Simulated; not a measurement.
# TmAs, a composed functional: a self-consistent calculation at fixed positions

Program: an electronic-structure code (development build), plane waves with its own PAW datasets. The cell is a known structure type with other elements put in, at an estimated volume. It was generated, and needn't be a real material.

## Input

Lengths are in Å, energies in eV and positions fractional. Keys for the starting density, mixing and convergence are left out.

```yaml
crystal:
  lattice:
    - [0.0, 2.877596, 2.877596]
    - [2.877596, 0.0, 2.877596]
    - [2.877596, 2.877596, 0.0]
  atoms:
    - { symbol: Tm, position: [0.0, 0.0, 0.0] }
    - { symbol: As, position: [0.5, 0.5, 0.5] }
kpoints:
  mp_grid: { grid: [5, 5, 5], shift: [0.0, 0.0, 0.0] }
magnetization:
  spin_polarized: false
scf:
  occupations: { method: fermi_dirac }
  lower_state_search: "off"
hamiltonian:
  pseudopotentials: { kind: paw }
  xc: { exchange: { pbe: 0.66, rpbe: 0.34 }, correlation: pbe }
basis:
  ecutwfc: 420
```

## Result

- Free energy: -17775.9861 eV per cell, -8887.9931 eV per atom (its zero depends on the PAW datasets)
- Energy extrapolated to zero smearing: -17775.8049 eV per cell
- Valence electrons: 38
- k-points at the start of the run: 10
- Spin: not polarised

Electrons near each atom are the smooth valence density's integral over a sphere (radii in Å: Tm 1.40, As 1.40). The spheres may overlap, only waves up to 11 Å⁻¹ are summed, and the values aren't ionic charges.

| Atom | Electrons |
|---|---|
| Tm 1 | 20.84 |
| As 2 | 14.14 |

Long-wave Fourier components of the smooth valence density, as its integral over the cell times exp(-iG·r), in electrons:

| h k l | d, Å | Re | Im |
|---|---|---|---|
| 0 0 1 | 3.323 | 5.84 | 0.00 |
| 0 1 0 | 3.323 | 5.84 | 0.00 |
| 1 0 0 | 3.323 | 5.84 | 0.00 |
| 1 1 1 | 3.323 | 5.84 | 0.00 |
| 0 1 1 | 2.878 | 25.2 | 0.00 |
| 1 0 1 | 2.878 | 25.2 | 0.00 |
| 1 1 0 | 2.878 | 25.2 | 0.00 |
| 0 1 -1 | 2.035 | 19.0 | 0.00 |
| 1 0 -1 | 2.035 | 19.0 | 0.00 |
| 1 1 2 | 2.035 | 19.0 | 0.00 |
| 1 -1 0 | 2.035 | 19.0 | 0.00 |
| 1 2 1 | 2.035 | 19.0 | 0.00 |
| 2 1 1 | 2.035 | 19.0 | 0.00 |
| 0 1 2 | 1.735 | 3.90 | 0.00 |

This state isn't known to be the ground state.
